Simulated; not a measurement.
# Mn2VGa, PBE +U: a self-consistent calculation at fixed positions

Program: an electronic-structure code (development build), plane waves with its own PAW datasets. The cell is strained, with displaced atoms. It was generated, and needn't be a real material.

## Input

Lengths are in Å, energies in eV and positions fractional. Keys for the starting density, mixing and convergence are left out.

```yaml
crystal:
  lattice:
    - [0.004041, 3.023045, 3.018219]
    - [3.015944, 0.004505, 3.017755]
    - [3.019983, 3.026619, 0.000466]
  atoms:
    - { symbol: Mn, position: [0.230905, 0.276203, 0.255194], spin: 4.5, spin_axis: [0.53404, 0.80219, 0.267] }
    - { symbol: Mn, position: [0.734207, 0.759866, 0.733842], spin: 4.5, spin_axis: [-0.81598, -0.40928, 0.40826] }
    - { symbol: V, position: [0.506282, 0.512175, 0.461443], spin: 2, spin_axis: [0.53404, 0.80219, 0.267] }
    - { symbol: Ga, position: [0.02789, 0.980796, 0.018592] }
kpoints:
  mp_grid: { grid: [5, 5, 5], shift: [0.0, 0.5, 0.5] }
magnetization:
  noncollinear: true
  spin_orbit: false
scf:
  occupations: { method: fermi_dirac }
hamiltonian:
  pseudopotentials: { kind: paw }
  xc: pbe
  hubbard:
    projectors: all-electron-ortho-atomic
    sites:
      - { species: Mn, l: d, u_eff: 2.48 }
      - { species: V, l: d, u_eff: 1.57 }
basis:
  ecutwfc: 420
```

## Result

- Free energy: -14488.9162 eV per cell, -3622.2291 eV per atom (its zero depends on the PAW datasets)
- Energy extrapolated to zero smearing: -14488.8821 eV per cell
- Valence electrons: 56
- k-points at the start of the run: 125
- Spin: spinor wavefunctions
- Total spin moment of the cell: about (-2.6, 1.2, 3.8) μB

Electrons near each atom are the smooth valence density's integral over a sphere (radii in Å: Mn 1.40, V 1.40, Ga 1.40). The spheres may overlap, only waves up to 11 Å⁻¹ are summed, and the values aren't ionic charges. The spin moments are the program's own, under a smooth weight round each atom that overlaps its neighbours', so an atom can show some of a neighbour's spin and they needn't add up to the total.

| Atom | Electrons | Spin moment (x, y, z), μB |
|---|---|---|
| Mn 1 | 14.59 | -1.79, 0.86, 2.66 |
| Mn 2 | 14.57 | -1.80, 0.86, 2.67 |
| V 3 | 12.37 | 1.09, -0.53, -1.62 |
| Ga 4 | 12.48 | -0.02, 0.01, 0.02 |

Eigenvalues of the Hubbard occupation matrices (spin and orbital together):

- Mn 1 3d: 0.15 0.17 0.20 0.21 0.23 0.94 0.94 0.95 0.95 0.95
- Mn 2 3d: 0.16 0.16 0.19 0.21 0.23 0.94 0.94 0.94 0.95 0.96
- V 3 3d: 0.10 0.10 0.15 0.16 0.16 0.44 0.46 0.80 0.80 0.81

Long-wave Fourier components of the smooth valence density, as the integral over the cell of the density times exp(-iG·r), in electrons:

| h k l | d, Å | Re | Im |
|---|---|---|---|
| 1 1 1 | 3.489 | 2.97 | -2.78 |
| 0 0 1 | 3.489 | -0.73 | -3.44 |
| 1 0 0 | 3.483 | 0.68 | -1.32 |
| 0 1 0 | 3.482 | -0.62 | 2.02 |
| 1 0 1 | 3.023 | -3.63 | -3.95 |
| 1 1 0 | 3.018 | -3.36 | -1.41 |
| 0 1 1 | 3.016 | -3.21 | 3.09 |
| 1 1 2 | 2.138 | 28.4 | 1.17 |
| 2 1 1 | 2.136 | 28.7 | 0.28 |
| 0 1 -1 | 2.135 | 28.7 | -2.57 |
| 1 2 1 | 2.133 | 29.1 | -1.36 |
| 1 0 -1 | 2.133 | 29.0 | -0.93 |
| 1 -1 0 | 2.132 | 28.6 | 1.63 |
| 2 1 2 | 1.823 | -1.27 | -4.90 |

This state isn't known to be the ground state.
